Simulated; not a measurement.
# TaF3, r2SCAN with spin-orbit coupling: a self-consistent calculation at fixed positions

Program: an electronic-structure code (development build), plane waves with its own PAW datasets. The cell is strained, with displaced atoms. It was generated, and needn't be a real material.

## Input

Lengths are in Å, energies in eV and positions fractional. Keys for the starting density, mixing and convergence are left out.

```yaml
crystal:
  lattice:
    - [3.816672, 0.061304, 0.080086]
    - [0.061304, 3.820249, 0.055178]
    - [0.080086, 0.055178, 3.784865]
  atoms:
    - { symbol: Ta, position: [0.007378, 0.020734, 0.000747] }
    - { symbol: F, position: [0.510344, 0.989394, 0.975977] }
    - { symbol: F, position: [0.019608, 0.497388, 0.987453] }
    - { symbol: F, position: [0.972201, 0.971075, 0.515132] }
kpoints:
  mp_grid: { grid: [5, 5, 5], shift: [0.5, 0.5, 0.5] }
magnetization:
  noncollinear: true
  spin_orbit: true
scf:
  occupations: { method: gaussian, width: 0.0314 }
hamiltonian:
  pseudopotentials: { kind: paw_fr }
  xc: r2scan
basis:
  ecutwfc: 500
```

## Result

- Free energy: -12349.5228 eV per cell, -3087.3807 eV per atom (its zero depends on the PAW datasets)
- Energy extrapolated to zero smearing: -12349.5220 eV per cell
- Valence electrons: 34
- k-points at the start of the run: 63
- Spin: spinor wavefunctions, with every site's spin moment under 0.01 μB

Electrons near each atom are the smooth valence density's integral over a sphere (radii in Å: Ta 1.40, F 0.96). The spheres may overlap, only waves up to 11 Å⁻¹ are summed, and the values aren't ionic charges.

| Atom | Electrons |
|---|---|
| Ta 1 | 12.64 |
| F 2 | 6.90 |
| F 3 | 6.92 |
| F 4 | 6.92 |

Long-wave Fourier components of the smooth valence density, as its integral over the cell times exp(-iG·r), in electrons:

| h k l | d, Å | Re | Im |
|---|---|---|---|
| 0 1 0 | 3.818 | 14.1 | 0.33 |
| 1 0 0 | 3.813 | 14.1 | 0.32 |
| 0 0 1 | 3.781 | 14.1 | 1.91 |
| 1 0 1 | 2.742 | 0.81 | -1.40 |
| 1 1 0 | 2.741 | 0.42 | 1.30 |
| 0 1 1 | 2.725 | 0.63 | -0.63 |
| 1 -1 0 | 2.657 | 0.68 | 1.83 |
| 0 1 -1 | 2.650 | 0.76 | -2.23 |
| 1 0 -1 | 2.631 | 0.77 | -1.52 |
| 1 1 1 | 2.274 | -8.87 | -2.57 |
| 1 -1 1 | 2.183 | -8.85 | 0.98 |
| 1 1 -1 | 2.168 | -8.34 | -1.18 |
| 1 -1 -1 | 2.164 | -8.56 | 2.14 |
| 0 2 0 | 1.909 | 14.3 | 1.15 |

A later search on this cell and these settings reached a lower state, so the state above isn't the ground state.
